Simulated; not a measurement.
# Eu2Ni10, PBE +U: a self-consistent calculation at fixed positions

Program: an electronic-structure code (development build), plane waves with its own PAW datasets. The cell is a known structure type with other elements put in, at an estimated volume. It was generated, and needn't be a real material.

## Input

Lengths are in Å, energies in eV and positions fractional. Keys for the starting density, mixing and convergence are left out.

```yaml
crystal:
  lattice:
    - [5.09353296, 8.82225571, 0.0]
    - [-2.54676648, 4.41112786, 0.0]
    - [0.0, 0.0, 4.04043915]
  atoms:
    - { symbol: Eu, position: [0.0, 0.0, 0.0], spin: 7.0 }
    - { symbol: Eu, position: [0.5, 0.0, 0.0], spin: 7.0 }
    - { symbol: Ni, position: [0.25, 0.5, 0.5], spin: -2.0 }
    - { symbol: Ni, position: [0.75, 0.5, 0.5], spin: -2.0 }
    - { symbol: Ni, position: [0.25, 0.0, 0.5], spin: -2.0 }
    - { symbol: Ni, position: [0.75, 0.0, 0.5], spin: -2.0 }
    - { symbol: Ni, position: [0.0, 0.5, 0.5], spin: -2.0 }
    - { symbol: Ni, position: [0.5, 0.5, 0.5], spin: -2.0 }
    - { symbol: Ni, position: [0.16665, 0.3334, 0.0], spin: -2.0 }
    - { symbol: Ni, position: [0.66665, 0.3334, 0.0], spin: -2.0 }
    - { symbol: Ni, position: [0.3333, 0.6667, 0.0], spin: -2.0 }
    - { symbol: Ni, position: [0.8333, 0.6667, 0.0], spin: -2.0 }
kpoints:
  mp_grid: { grid: [2, 4, 5], shift: [0.5, 0.0, 0.5] }
magnetization:
  spin_polarized: true
scf:
  occupations: { method: fermi_dirac }
hamiltonian:
  pseudopotentials: { kind: paw }
  xc: pbe
  hubbard:
    projectors: all-electron-ortho-atomic
    sites:
      - { species: Eu, l: f, u_eff: 3.67 }
      - { species: Ni, l: d, u_eff: 5.74 }
basis:
  ecutwfc: 420
```

## Result

- Free energy: -75909.3641 eV per cell, -6325.7803 eV per atom (its zero depends on the PAW datasets)
- Energy extrapolated to zero smearing: -75909.2816 eV per cell
- Valence electrons: 214
- k-points at the start of the run: 12
- Spin: collinear

Electrons near each atom are the smooth valence density's integral over a sphere (radii in Å: Eu 1.40, Ni 1.38). The spheres may overlap, only waves up to 11 Å⁻¹ are summed, and the values aren't ionic charges. The spin moments are the program's own, from other spheres that don't overlap.

| Atom | Electrons | Spin moment, μB |
|---|---|---|
| Eu 1 | 14.96 | 6.85 |
| Eu 2 | 14.96 | 6.85 |
| Ni 3 | 17.70 | -0.91 |
| Ni 4 | 17.70 | -0.91 |
| Ni 5 | 17.70 | -0.91 |
| Ni 6 | 17.70 | -0.91 |
| Ni 7 | 17.70 | -0.92 |
| Ni 8 | 17.70 | -0.92 |
| Ni 9 | 17.68 | -0.92 |
| Ni 10 | 17.68 | -0.92 |
| Ni 11 | 17.68 | -0.92 |
| Ni 12 | 17.68 | -0.92 |

Long-wave Fourier components of the smooth valence density, as its integral over the cell times exp(-iG·r), in electrons:

| h k l | d, Å | Re | Im |
|---|---|---|---|
| 0 1 0 | 4.411 | -37.3 | 0.01 |
| 2 0 0 | 4.411 | -37.3 | -0.01 |
| 2 1 0 | 4.411 | -37.2 | 0.00 |
| 0 0 1 | 4.040 | -6.33 | 0.00 |
| 0 1 1 | 2.979 | 19.5 | 0.01 |
| 0 1 -1 | 2.979 | 19.5 | 0.01 |
| 2 0 1 | 2.979 | 19.5 | -0.01 |
| 2 0 -1 | 2.979 | 19.5 | -0.01 |
| 2 1 1 | 2.979 | 19.5 | 0.00 |
| 2 1 -1 | 2.979 | 19.5 | 0.00 |
| 2 -1 0 | 2.547 | 41.4 | 0.03 |
| 2 2 0 | 2.547 | 41.4 | -0.02 |
| 4 1 0 | 2.547 | 41.4 | 0.02 |
| 0 2 0 | 2.206 | 59.0 | 0.01 |

This state isn't known to be the ground state.
